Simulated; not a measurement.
# Fe4Cl8Co, r2SCAN: a self-consistent calculation at fixed positions

Program: an electronic-structure code (development build), plane waves with its own PAW datasets. The cell is a crystal's, with a point defect. It was generated, and needn't be a real material.

## Input

Lengths are in Å, energies in eV and positions fractional. Keys for the starting density, mixing and convergence are left out.

```yaml
crystal:
  lattice:
    - [5.495223, 3.151914, 0.119553]
    - [-3.602858, 6.198824, 0.009675]
    - [-1.722907, 1.087595, 5.972702]
  atoms:
    - { symbol: Fe, position: [0.999168, 0.017656, 0.014488] }
    - { symbol: Fe, position: [0.007726, 0.515364, 0.991293] }
    - { symbol: Fe, position: [0.519169, 0.240107, 0.979898] }
    - { symbol: Fe, position: [0.479293, 0.765075, 0.984886] }
    - { symbol: Cl, position: [0.104465, 0.309095, 0.732964] }
    - { symbol: Cl, position: [0.119071, 0.792422, 0.73709] }
    - { symbol: Cl, position: [0.625373, 0.067896, 0.753443] }
    - { symbol: Cl, position: [0.637165, 0.560489, 0.812063] }
    - { symbol: Cl, position: [0.39616, 0.421951, 0.278784] }
    - { symbol: Cl, position: [0.39755, 0.918155, 0.263426] }
    - { symbol: Cl, position: [0.894189, 0.208677, 0.246154] }
    - { symbol: Cl, position: [0.886244, 0.677777, 0.260866] }
    - { symbol: Co, position: [0.208057, 0.636929, 0.44489] }
kpoints:
  mp_grid: { grid: [3, 3, 3], shift: [0.5, 0.0, 0.5] }
magnetization:
  spin_polarized: false
scf:
  occupations: { method: fermi_dirac }
  lower_state_search: "off"
hamiltonian:
  pseudopotentials: { kind: paw }
  xc: r2scan
basis:
  ecutwfc: 500
```

## Result

- Free energy: -31743.6216 eV per cell, -2441.8170 eV per atom (its zero depends on the PAW datasets)
- Energy extrapolated to zero smearing: -31743.4281 eV per cell
- Valence electrons: 137
- k-points at the start of the run: 14
- Spin: not polarised

Electrons near each atom are the smooth valence density's integral over a sphere (radii in Å: Fe 1.40, Cl 1.28, Co 1.39). The spheres may overlap, only waves up to 11 Å⁻¹ are summed, and the values aren't ionic charges.

| Atom | Electrons |
|---|---|
| Fe 1 | 15.04 |
| Fe 2 | 15.22 |
| Fe 3 | 15.14 |
| Fe 4 | 15.18 |
| Cl 5 | 6.19 |
| Cl 6 | 6.24 |
| Cl 7 | 6.22 |
| Cl 8 | 6.26 |
| Cl 9 | 6.18 |
| Cl 10 | 6.23 |
| Cl 11 | 6.20 |
| Cl 12 | 6.28 |
| Co 13 | 16.34 |

Long-wave Fourier components of the smooth valence density, as its integral over the cell times exp(-iG·r), in electrons:

| h k l | d, Å | Re | Im |
|---|---|---|---|
| 0 1 0 | 6.863 | -9.93 | 11.3 |
| 1 0 0 | 6.276 | 4.99 | -14.4 |
| 0 0 1 | 5.987 | 42.2 | -2.99 |
| 0 1 1 | 5.342 | 14.4 | -8.01 |
| 1 1 0 | 4.713 | 8.91 | 11.6 |
| 1 0 -1 | 4.664 | 0.59 | 19.1 |
| 1 -1 0 | 4.554 | -20.7 | 6.89 |
| 1 -1 -1 | 4.275 | 5.04 | -6.74 |
| 1 0 1 | 4.062 | -9.20 | 11.4 |
| 0 1 -1 | 3.978 | 5.84 | -11.8 |
| 1 1 1 | 3.888 | -3.38 | -16.7 |
| 1 1 -1 | 3.542 | -7.08 | -7.95 |
| 0 2 1 | 3.437 | 0.88 | 4.03 |
| 0 2 0 | 3.432 | -4.84 | -16.9 |

This state isn't known to be the ground state.
